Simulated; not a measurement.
# O4Bi2PdEr, a composed functional: a self-consistent calculation at fixed positions

Program: an electronic-structure code (development build), plane waves with its own PAW datasets. The cell is a known structure type with other elements put in, then strained and with its atoms displaced. It was generated, and needn't be a real material.

## Input

Lengths are in Å, energies in eV and positions fractional. Keys for the starting density, mixing and convergence are left out.

```yaml
crystal:
  lattice:
    - [3.668503, -0.040647, -0.003027]
    - [-0.040647, 3.701705, -0.037604]
    - [-0.007435, -0.092365, 9.084087]
  atoms:
    - { symbol: O, position: [0.998549, 0.495823, 0.139106] }
    - { symbol: O, position: [0.490542, 0.988917, 0.132978] }
    - { symbol: O, position: [0.005137, 0.485543, 0.85763] }
    - { symbol: O, position: [0.500066, 0.99761, 0.868106] }
    - { symbol: Bi, position: [0.495732, 0.493177, 0.254907] }
    - { symbol: Bi, position: [0.488672, 0.487641, 0.742393] }
    - { symbol: Pd, position: [0.997045, 0.003265, 0.499296] }
    - { symbol: Er, position: [0.00647, 0.005982, 0.997168] }
kpoints:
  mp_grid: { grid: [5, 5, 2], shift: [0.5, 0.5, 0.5] }
magnetization:
  spin_polarized: false
scf:
  occupations: { method: fermi_dirac }
  lower_state_search: "off"
hamiltonian:
  pseudopotentials: { kind: paw }
  xc:
    exchange: { pbe: { weight: 1.0, kappa: 1.02, mu: 0.2196 } }
    correlation: lda
basis:
  ecutwfc: 420
```

## Result

- Free energy: -46504.3332 eV per cell, -5813.0416 eV per atom (its zero depends on the PAW datasets)
- Energy extrapolated to zero smearing: -46504.0720 eV per cell
- Valence electrons: 94
- k-points at the start of the run: 25
- Spin: not polarised

Electrons near each atom are the smooth valence density's integral over a sphere (radii in Å: O 0.95, Bi 1.40, Pd 1.40, Er 1.40). The spheres may overlap, only waves up to 11 Å⁻¹ are summed, and the values aren't ionic charges.

| Atom | Electrons |
|---|---|
| O 1 | 5.86 |
| O 2 | 5.85 |
| O 3 | 5.87 |
| O 4 | 5.86 |
| Bi 5 | 12.98 |
| Bi 6 | 12.98 |
| Pd 7 | 17.08 |
| Er 8 | 20.49 |

Long-wave Fourier components of the smooth valence density, as its integral over the cell times exp(-iG·r), in electrons:

| h k l | d, Å | Re | Im |
|---|---|---|---|
| 0 0 1 | 9.083 | 17.8 | 0.33 |
| 0 0 2 | 4.541 | 7.94 | 0.36 |
| 0 1 0 | 3.700 | 11.0 | -2.20 |
| 1 0 0 | 3.668 | 11.0 | -1.74 |
| 0 1 -1 | 3.452 | 3.36 | -0.54 |
| 1 0 -1 | 3.403 | 3.01 | -1.42 |
| 0 1 1 | 3.403 | 4.89 | -0.16 |
| 1 0 1 | 3.399 | 3.68 | -0.77 |
| 0 0 3 | 3.028 | -10.6 | 0.51 |
| 0 1 -2 | 2.898 | 41.2 | -0.71 |
| 1 0 -2 | 2.856 | 39.5 | -0.40 |
| 1 0 2 | 2.851 | 39.2 | 1.19 |
| 0 1 2 | 2.841 | 41.5 | 1.11 |
| 1 -1 0 | 2.634 | 20.7 | 0.91 |

This state isn't known to be the ground state.
